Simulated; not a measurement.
# H2Be, PBE: a self-consistent calculation at fixed positions

Program: an electronic-structure code (development build), plane waves with its own PAW datasets. The cell is a known structure type with other elements put in, then strained and with its atoms displaced. It was generated, and needn't be a real material.

## Input

Lengths are in Å, energies in eV and positions fractional. Keys for the starting density, mixing and convergence are left out.

```yaml
crystal:
  lattice:
    - [-0.059039, 2.158359, 2.17267]
    - [2.124168, 0.002769, 2.110862]
    - [2.155672, 2.128054, -0.028735]
  atoms:
    - { symbol: H, position: [0.280815, 0.243909, 0.245889] }
    - { symbol: H, position: [0.745348, 0.796406, 0.755461] }
    - { symbol: Be, position: [0.983323, 0.030384, 0.003726] }
kpoints:
  mp_grid: { grid: [7, 7, 7], shift: [0.0, 0.5, 0.0] }
magnetization:
  spin_polarized: false
scf:
  occupations: { method: fermi_dirac }
  lower_state_search: "off"
hamiltonian:
  pseudopotentials: { kind: paw }
  xc: pbe
basis:
  ecutwfc: 420
```

## Result

- Free energy: -122.8764 eV per cell, -40.9588 eV per atom (its zero depends on the PAW datasets)
- Energy extrapolated to zero smearing: -122.8692 eV per cell
- Valence electrons: 4
- k-points at the start of the run: 172
- Spin: not polarised

Electrons near each atom are the smooth valence density's integral over a sphere (radii in Å: H 0.66, Be 1.31). The spheres may overlap, only waves up to 11 Å⁻¹ are summed, and the values aren't ionic charges.

| Atom | Electrons |
|---|---|
| H 1 | 0.65 |
| H 2 | 0.65 |
| Be 3 | 1.60 |

Long-wave Fourier components of the smooth valence density, as its integral over the cell times exp(-iG·r), in electrons:

| h k l | d, Å | Re | Im |
|---|---|---|---|
| 1 0 0 | 2.547 | 0.08 | 0.05 |
| 0 0 1 | 2.500 | 0.23 | -0.01 |
| 1 1 1 | 2.456 | 0.06 | 0.02 |
| 0 1 0 | 2.452 | 0.35 | -0.06 |
| 0 1 1 | 2.168 | -0.94 | 0.11 |
| 1 1 0 | 2.155 | -0.94 | 0.23 |
| 1 0 1 | 2.142 | -0.96 | 0.12 |
| 1 0 -1 | 1.561 | 0.50 | -0.05 |
| 1 -1 0 | 1.533 | 0.47 | 0.01 |
| 2 1 1 | 1.530 | 0.44 | -0.15 |
| 1 1 2 | 1.514 | 0.44 | -0.10 |
| 0 1 -1 | 1.508 | 0.46 | -0.06 |
| 1 2 1 | 1.497 | 0.41 | -0.14 |
| 1 -1 -1 | 1.327 | 0.07 | -0.01 |

This state isn't known to be the ground state.
